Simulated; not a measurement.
# NiNaO2, PBE with spin-orbit coupling: a self-consistent calculation at fixed positions

Program: an electronic-structure code (development build), plane waves with its own PAW datasets. The cell is a known structure type with other elements put in, then strained and with its atoms displaced. It was generated, and needn't be a real material.

## Input

Lengths are in Å, energies in eV and positions fractional. Keys for the starting density, mixing and convergence are left out.

```yaml
crystal:
  lattice:
    - [1.478043, 2.588816, 0.018676]
    - [-1.49326, 2.597601, 0.005312]
    - [0.029414, -1.703577, 5.514209]
  atoms:
    - { symbol: Ni, position: [0.497524, 0.512822, 0.490825], spin: 2, spin_axis: [0.0051, -0.29517, 0.95543] }
    - { symbol: Na, position: [0.006585, 0.993122, 0.993951] }
    - { symbol: O, position: [0.245934, 0.221829, 0.703889] }
    - { symbol: O, position: [0.740749, 0.767887, 0.291793] }
kpoints:
  mp_grid: { grid: [7, 7, 3], shift: [0.0, 0.5, 0.5] }
magnetization:
  noncollinear: true
  spin_orbit: true
scf:
  occupations: { method: fermi_dirac, width: 0.0217 }
hamiltonian:
  pseudopotentials: { kind: paw_fr }
  xc: pbe
basis:
  ecutwfc: 420
```

## Result

- Free energy: -8460.5580 eV per cell, -2115.1395 eV per atom (its zero depends on the PAW datasets)
- Energy extrapolated to zero smearing: -8460.5553 eV per cell
- Valence electrons: 39
- k-points at the start of the run: 147
- Spin: spinor wavefunctions
- Total spin moment of the cell: about (0.1, -0.2, 1.0) μB

Electrons near each atom are the smooth valence density's integral over a sphere (radii in Å: Ni 1.38, Na 1.40, O 0.95). The spheres may overlap, only waves up to 11 Å⁻¹ are summed, and the values aren't ionic charges. The spin moments are the program's own, under a smooth weight round each atom that overlaps its neighbours', so an atom can show some of a neighbour's spin and they needn't add up to the total.

| Atom | Electrons | Spin moment (x, y, z), μB |
|---|---|---|
| Ni 1 | 17.78 | 0.08, -0.19, 0.78 |
| Na 2 | 8.51 | 0.00, 0.00, 0.02 |
| O 3 | 5.57 | 0.01, -0.03, 0.12 |
| O 4 | 5.59 | 0.01, -0.03, 0.14 |

Long-wave Fourier components of the smooth valence density, as its integral over the cell times exp(-iG·r), in electrons:

| h k l | d, Å | Re | Im |
|---|---|---|---|
| 0 0 1 | 5.522 | -11.3 | -0.66 |
| 0 0 2 | 2.761 | 12.0 | 1.78 |
| 1 1 -1 | 2.558 | -4.92 | 1.35 |
| 0 1 0 | 2.553 | -4.99 | 1.30 |
| 1 0 0 | 2.546 | -6.27 | -0.45 |
| 1 1 0 | 2.481 | 10.7 | -1.35 |
| 0 1 -1 | 2.470 | 10.5 | -1.79 |
| 1 0 -1 | 2.447 | 10.8 | -1.20 |
| 1 0 1 | 2.197 | 23.3 | 1.16 |
| 0 1 1 | 2.190 | 23.0 | 0.49 |
| 1 1 -2 | 2.189 | 22.8 | -2.14 |
| 1 1 1 | 2.051 | -2.87 | 0.51 |
| 0 1 -2 | 2.041 | -2.63 | 1.91 |
| 1 0 -2 | 2.019 | -1.94 | 0.47 |

This state isn't known to be the ground state.
